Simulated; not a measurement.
# Sr4Sn2S8, a composed functional: a self-consistent calculation at fixed positions

Program: an electronic-structure code (development build), plane waves with its own PAW datasets. The cell is a slab in vacuum. It was generated, and needn't be a real material.

## Input

Lengths are in Å, energies in eV and positions fractional. Keys for the starting density, mixing and convergence are left out.

```yaml
crystal:
  lattice:
    - [9.841456, 0.0, 0.0]
    - [-0.060437, 6.314341, 0.0]
    - [0.0, 0.0, 22.55602694]
  atoms:
    - { symbol: Sr, position: [0.990492, 0.073552, 0.44062854] }
    - { symbol: Sr, position: [0.494388, 0.093939, 0.4402395] }
    - { symbol: Sr, position: [0.760937, 0.197171, 0.61531318] }
    - { symbol: Sr, position: [0.229714, 0.660039, 0.51120986] }
    - { symbol: Sn, position: [0.752896, 0.744131, 0.5101853] }
    - { symbol: Sn, position: [0.242922, 0.112633, 0.62316059] }
    - { symbol: S, position: [0.941489, 0.852485, 0.5597645] }
    - { symbol: S, position: [0.068934, 0.580098, 0.41014624] }
    - { symbol: S, position: [0.539331, 0.871462, 0.55172458] }
    - { symbol: S, position: [0.425645, 0.575316, 0.41052862] }
    - { symbol: S, position: [0.754327, 0.352127, 0.49112038] }
    - { symbol: S, position: [0.25203, 0.225172, 0.52676677] }
    - { symbol: S, position: [0.759548, 0.910079, 0.40672017] }
    - { symbol: S, position: [0.241872, 0.06541, 0.37683942] }
kpoints:
  mp_grid: { grid: [2, 3, 1], shift: [0.0, 0.0, 0.0] }
magnetization:
  spin_polarized: false
scf:
  occupations: { method: cold, width: 0.0103 }
  lower_state_search: "off"
hamiltonian:
  pseudopotentials: { kind: paw }
  xc: { exchange: rpbe, correlation: vwn5 }
efield:
  axis: 3
  dipole_correction: true
basis:
  ecutwfc: 420
```

## Result

- Free energy: -33950.1376 eV per cell, -2425.0098 eV per atom (its zero depends on the PAW datasets)
- Energy extrapolated to zero smearing: -33950.1367 eV per cell
- Valence electrons: 116
- k-points at the start of the run: 4
- Spin: not polarised

Electrons near each atom are the smooth valence density's integral over a sphere (radii in Å: Sr 1.40, Sn 1.40, S 1.32). The spheres may overlap, only waves up to 11 Å⁻¹ are summed, and the values aren't ionic charges.

| Atom | Electrons |
|---|---|
| Sr 1 | 8.09 |
| Sr 2 | 8.02 |
| Sr 3 | 7.94 |
| Sr 4 | 8.05 |
| Sn 5 | 12.38 |
| Sn 6 | 12.20 |
| S 7 | 5.47 |
| S 8 | 5.07 |
| S 9 | 5.34 |
| S 10 | 5.03 |
| S 11 | 5.30 |
| S 12 | 5.44 |
| S 13 | 5.33 |
| S 14 | 5.07 |

Long-wave Fourier components of the smooth valence density, as its integral over the cell times exp(-iG·r), in electrons:

| h k l | d, Å | Re | Im |
|---|---|---|---|
| 0 0 1 | 22.556 | -101 | 1.25 |
| 0 0 2 | 11.278 | 64.3 | 0.01 |
| 1 0 0 | 9.841 | 3.15 | -1.57 |
| 1 0 1 | 9.020 | -2.62 | -0.74 |
| 1 0 -1 | 9.020 | -2.45 | -2.02 |
| 0 0 3 | 7.519 | -24.0 | -3.71 |
| 1 0 2 | 7.415 | 1.41 | 7.07 |
| 1 0 -2 | 7.415 | 0.73 | 8.84 |
| 0 1 0 | 6.314 | 25.0 | -0.15 |
| 0 1 1 | 6.081 | -12.8 | 1.33 |
| 0 1 -1 | 6.081 | -26.1 | -7.87 |
| 1 0 3 | 5.974 | -0.38 | -12.5 |
| 1 0 -3 | 5.974 | 1.15 | -13.8 |
| 0 0 4 | 5.639 | -3.31 | 7.28 |

This state isn't known to be the ground state.
